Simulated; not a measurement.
# K2Bi2O6, PBE with spin-orbit coupling: a self-consistent calculation at fixed positions

Program: an electronic-structure code (development build), plane waves with its own PAW datasets. The cell is a known structure type with other elements put in, then strained and with its atoms displaced. It was generated, and needn't be a real material.

## Input

Lengths are in Å, energies in eV and positions fractional. Keys for the starting density, mixing and convergence are left out.

```yaml
crystal:
  lattice:
    - [2.18449, -4.944605, -0.003244]
    - [2.165396, -2.030803, -4.612973]
    - [4.729071, 4.882716, -0.007945]
  atoms:
    - { symbol: K, position: [0.715708, 0.661156, 0.062378] }
    - { symbol: K, position: [0.292873, 0.371071, 0.933749] }
    - { symbol: Bi, position: [0.319392, 0.845983, 0.476859] }
    - { symbol: Bi, position: [0.656228, 0.17395, 0.506705] }
    - { symbol: O, position: [0.737371, 0.777243, 0.675448] }
    - { symbol: O, position: [0.118026, 0.105811, 0.647115] }
    - { symbol: O, position: [0.430238, 0.486227, 0.661726] }
    - { symbol: O, position: [0.238329, 0.243523, 0.327233] }
    - { symbol: O, position: [0.870558, 0.886627, 0.34033] }
    - { symbol: O, position: [0.572465, 0.512441, 0.339632] }
kpoints:
  mp_grid: { grid: [4, 4, 3], shift: [0.0, 0.5, 0.0] }
magnetization:
  noncollinear: true
  spin_orbit: true
scf:
  occupations: { method: fermi_dirac }
hamiltonian:
  pseudopotentials: { kind: paw_fr }
  xc: pbe
basis:
  ecutwfc: 420
```

## Result

- Free energy: -31349.6524 eV per cell, -3134.9652 eV per atom (its zero depends on the PAW datasets)
- Energy extrapolated to zero smearing: -31349.6524 eV per cell
- Valence electrons: 84
- k-points at the start of the run: 24
- Spin: spinor wavefunctions, with every site's spin moment under 0.01 μB

Electrons near each atom are the smooth valence density's integral over a sphere (radii in Å: K 1.40, Bi 1.40, O 0.95). The spheres may overlap, only waves up to 11 Å⁻¹ are summed, and the values aren't ionic charges.

| Atom | Electrons |
|---|---|
| K 1 | 7.95 |
| K 2 | 7.92 |
| Bi 3 | 13.46 |
| Bi 4 | 13.55 |
| O 5 | 5.70 |
| O 6 | 5.70 |
| O 7 | 5.73 |
| O 8 | 5.73 |
| O 9 | 5.67 |
| O 10 | 5.76 |

Long-wave Fourier components of the smooth valence density, as its integral over the cell times exp(-iG·r), in electrons:

| h k l | d, Å | Re | Im |
|---|---|---|---|
| 0 0 1 | 6.106 | -28.5 | -1.24 |
| 0 1 0 | 4.610 | 1.44 | 0.23 |
| 1 1 0 | 4.582 | 1.97 | 1.13 |
| 1 0 -1 | 4.514 | 4.14 | 1.48 |
| 1 0 0 | 4.209 | -15.1 | -0.31 |
| 0 1 1 | 4.209 | -14.7 | 1.16 |
| 1 1 -1 | 4.163 | -15.5 | 0.70 |
| 1 1 1 | 3.312 | -17.1 | 1.26 |
| 0 1 -1 | 3.309 | -16.4 | 1.96 |
| 1 0 -2 | 3.238 | -16.5 | -0.10 |
| 0 0 2 | 3.053 | 10.0 | 1.63 |
| 1 0 1 | 2.918 | 8.66 | 0.26 |
| 0 1 2 | 2.893 | 8.68 | -1.22 |
| 1 1 -2 | 2.870 | 10.8 | -0.70 |

This state isn't known to be the ground state.
